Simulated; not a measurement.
# SbBrH5, a composed functional: a self-consistent calculation at fixed positions

Program: an electronic-structure code (development build), plane waves with its own PAW datasets. The system is an isolated atom, molecule or cluster in a periodic box.

## Input

Lengths are in Å, energies in eV and positions fractional. Keys for the starting density, mixing and convergence are left out.

```yaml
crystal:
  lattice:
    - [16.201088, 0.0, 0.0]
    - [0.0, 16.201088, 0.0]
    - [0.0, 0.0, 16.201088]
  atoms:
    - { symbol: Sb, position: [0.5, 0.5, 0.5] }
    - { symbol: Br, position: [0.650868466, 0.5, 0.5] }
    - { symbol: H, position: [0.5, 0.601260952, 0.5] }
    - { symbol: H, position: [0.398739048, 0.5, 0.5] }
    - { symbol: H, position: [0.5, 0.398739048, 0.5] }
    - { symbol: H, position: [0.5, 0.5, 0.601260952] }
    - { symbol: H, position: [0.5, 0.5, 0.398739048] }
kpoints:
  mp_grid: { grid: [1, 1, 1], shift: [0.0, 0.0, 0.0] }
magnetization:
  spin_polarized: true
scf:
  occupations: { method: gaussian, width: 0.023 }
hamiltonian:
  pseudopotentials: { kind: paw }
  xc:
    exchange: { pbe: { weight: 1.0, kappa: 0.598, mu: 0.1788 } }
    correlation: { pbe: { weight: 1.0, beta: 0.0631 } }
basis:
  ecutwfc: 420
```

## Result

- Free energy: -9279.2916 eV per cell, -1325.6131 eV per atom (its zero depends on the PAW datasets)
- Energy extrapolated to zero smearing: -9279.2916 eV per cell
- Valence electrons: 27
- k-points at the start of the run: 1
- Spin: collinear
- Total spin moment of the cell: about 1.0 μB

Electrons near each atom are the smooth valence density's integral over a sphere (radii in Å: Sb 1.40, Br 1.40, H 0.66). The spheres may overlap, only waves up to 11 Å⁻¹ are summed, and the values aren't ionic charges. The spin moments are the program's own, from other spheres that don't overlap.

| Atom | Electrons | Spin moment, μB |
|---|---|---|
| Sb 1 | 13.89 | 0.02 |
| Br 2 | 6.17 | -0.02 |
| H 3 | 0.67 | 0.17 |
| H 4 | 0.73 | -0.01 |
| H 5 | 0.67 | 0.17 |
| H 6 | 0.67 | 0.17 |
| H 7 | 0.67 | 0.17 |

Long-wave Fourier components of the smooth valence density, as its integral over the cell times exp(-iG·r), in electrons:

| h k l | d, Å | Re | Im |
|---|---|---|---|
| 0 0 1 | 16.201 | -26.0 | 0.00 |
| 0 1 0 | 16.201 | -26.0 | 0.00 |
| 1 0 0 | 16.201 | -23.2 | 5.10 |
| 0 1 1 | 11.456 | 25.0 | 0.00 |
| 0 1 -1 | 11.456 | 25.0 | 0.00 |
| 1 0 1 | 11.456 | 22.3 | -4.92 |
| 1 0 -1 | 11.456 | 22.3 | -4.92 |
| 1 1 0 | 11.456 | 22.3 | -4.92 |
| 1 -1 0 | 11.456 | 22.3 | -4.92 |
| 1 1 1 | 9.354 | -21.5 | 4.74 |
| 1 1 -1 | 9.354 | -21.5 | 4.74 |
| 1 -1 1 | 9.354 | -21.5 | 4.74 |
| 1 -1 -1 | 9.354 | -21.5 | 4.74 |
| 0 0 2 | 8.101 | 23.3 | 0.00 |

This state isn't known to be the ground state.
